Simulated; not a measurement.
# Cd2, a composed functional: a self-consistent calculation at fixed positions

Program: an electronic-structure code (development build), plane waves with its own PAW datasets. The system is an isolated atom, molecule or cluster in a periodic box.

## Input

Lengths are in Å, energies in eV and positions fractional. Keys for the starting density, mixing and convergence are left out.

```yaml
crystal:
  lattice:
    - [11.672288, 0.0, 0.0]
    - [0.0, 12.132161, 0.0]
    - [0.0, 0.0, 11.559549]
  atoms:
    - { symbol: Cd, position: [0.077247, 0.22247, 0.430701] }
    - { symbol: Cd, position: [0.070169, 0.058983, 0.690331] }
kpoints:
  mp_grid: { grid: [1, 1, 1], shift: [0.0, 0.0, 0.0] }
magnetization:
  spin_polarized: false
scf:
  occupations: { method: cold, width: 0.0277 }
  lower_state_search: "off"
hamiltonian:
  pseudopotentials: { kind: paw }
  xc: { exchange: rpbe, correlation: lyp }
basis:
  ecutwfc: 420
```

## Result

- Free energy: -16519.2114 eV per cell, -8259.6057 eV per atom (its zero depends on the PAW datasets)
- Energy extrapolated to zero smearing: -16519.2114 eV per cell
- Valence electrons: 40
- k-points at the start of the run: 1
- Spin: not polarised

Electrons near each atom are the smooth valence density's integral over a sphere (radii in Å: Cd 1.40). The spheres may overlap, only waves up to 11 Å⁻¹ are summed, and the values aren't ionic charges.

| Atom | Electrons |
|---|---|
| Cd 1 | 18.59 |
| Cd 2 | 18.59 |

Long-wave Fourier components of the smooth valence density, as its integral over the cell times exp(-iG·r), in electrons:

| h k l | d, Å | Re | Im |
|---|---|---|---|
| 0 1 0 | 12.132 | 21.4 | -26.2 |
| 1 0 0 | 11.672 | 34.7 | -17.3 |
| 0 0 1 | 11.559 | -24.6 | 9.84 |
| 1 1 0 | 8.411 | 7.17 | -31.6 |
| 1 -1 0 | 8.411 | 30.3 | 13.6 |
| 0 1 1 | 8.369 | -10.8 | 34.3 |
| 0 1 -1 | 8.369 | -7.85 | 4.33 |
| 1 0 1 | 8.213 | -17.5 | 19.7 |
| 1 0 -1 | 8.213 | -25.0 | 2.08 |
| 1 1 1 | 6.801 | 5.48 | 34.7 |
| 1 1 -1 | 6.801 | -4.50 | 6.52 |
| 1 -1 1 | 6.801 | -9.50 | -0.39 |
| 1 -1 -1 | 6.801 | -24.1 | -24.9 |
| 0 2 0 | 6.066 | -3.63 | -18.1 |

This state isn't known to be the ground state.
